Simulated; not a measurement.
# S4Nd2, a composed functional +U: a self-consistent calculation at fixed positions

Program: an electronic-structure code (development build), plane waves with its own PAW datasets. The cell is strained, with displaced atoms. It was generated, and needn't be a real material.

## Input

Lengths are in Å, energies in eV and positions fractional. Keys for the starting density, mixing and convergence are left out.

```yaml
crystal:
  lattice:
    - [4.042802, 0.068744, 0.049212]
    - [0.068744, 4.106471, 0.083493]
    - [0.098265, 0.166716, 8.115196]
  atoms:
    - { symbol: S, position: [0.021225, 0.98454, 0.032439] }
    - { symbol: S, position: [0.487375, 0.503172, 0.013149] }
    - { symbol: Nd, position: [0.038805, 0.523262, 0.279189], spin: 3.0 }
    - { symbol: Nd, position: [0.520004, 0.92252, 0.69327], spin: 3.0 }
    - { symbol: S, position: [0.010535, 0.476358, 0.639702] }
    - { symbol: S, position: [0.468776, 0.003907, 0.375028] }
kpoints:
  mp_grid: { grid: [5, 5, 3], shift: [0.5, 0.0, 0.0] }
magnetization:
  spin_polarized: true
scf:
  occupations: { method: fermi_dirac }
hamiltonian:
  pseudopotentials: { kind: paw }
  xc: { exchange: { pbe: 0.74, slater: 0.26 }, correlation: pbesol }
  hubbard:
    projectors: all-electron-ortho-atomic
    sites: [{ species: Nd, l: f, u_eff: 2.41 }]
basis:
  ecutwfc: 420
```

## Result

- Free energy: -18128.1575 eV per cell, -3021.3596 eV per atom (its zero depends on the PAW datasets)
- Energy extrapolated to zero smearing: -18128.1254 eV per cell
- Valence electrons: 52
- k-points at the start of the run: 38
- Spin: collinear
- Total spin moment of the cell: about 6.1 μB

Electrons near each atom are the smooth valence density's integral over a sphere (radii in Å: S 1.32, Nd 1.40). The spheres may overlap, only waves up to 11 Å⁻¹ are summed, and the values aren't ionic charges. The spin moments are the program's own, from other spheres that don't overlap.

| Atom | Electrons | Spin moment, μB |
|---|---|---|
| S 1 | 5.12 | -0.02 |
| S 2 | 5.11 | -0.02 |
| Nd 3 | 11.50 | 2.99 |
| Nd 4 | 11.48 | 3.00 |
| S 5 | 5.39 | -0.05 |
| S 6 | 5.43 | -0.05 |

Long-wave Fourier components of the smooth valence density, as its integral over the cell times exp(-iG·r), in electrons:

| h k l | d, Å | Re | Im |
|---|---|---|---|
| 0 0 1 | 8.108 | -3.18 | -1.79 |
| 0 1 0 | 4.102 | -0.95 | 5.28 |
| 0 0 2 | 4.054 | -8.30 | -4.71 |
| 1 0 0 | 4.040 | -0.10 | -2.88 |
| 0 1 1 | 3.721 | -3.44 | 8.25 |
| 1 0 1 | 3.650 | -1.79 | -10.5 |
| 0 1 -1 | 3.603 | 0.56 | -9.52 |
| 1 0 -1 | 3.583 | 4.75 | 10.2 |
| 0 1 2 | 2.943 | 3.40 | -4.22 |
| 1 1 0 | 2.927 | -12.0 | -0.43 |
| 1 0 2 | 2.896 | -0.40 | 1.14 |
| 1 -1 0 | 2.832 | -11.1 | 3.74 |
| 1 0 -2 | 2.829 | -2.77 | -0.46 |
| 0 1 -2 | 2.827 | 0.47 | -1.22 |

This state isn't known to be the ground state. An open f shell has many self-consistent states, and a run often ends in a higher one.
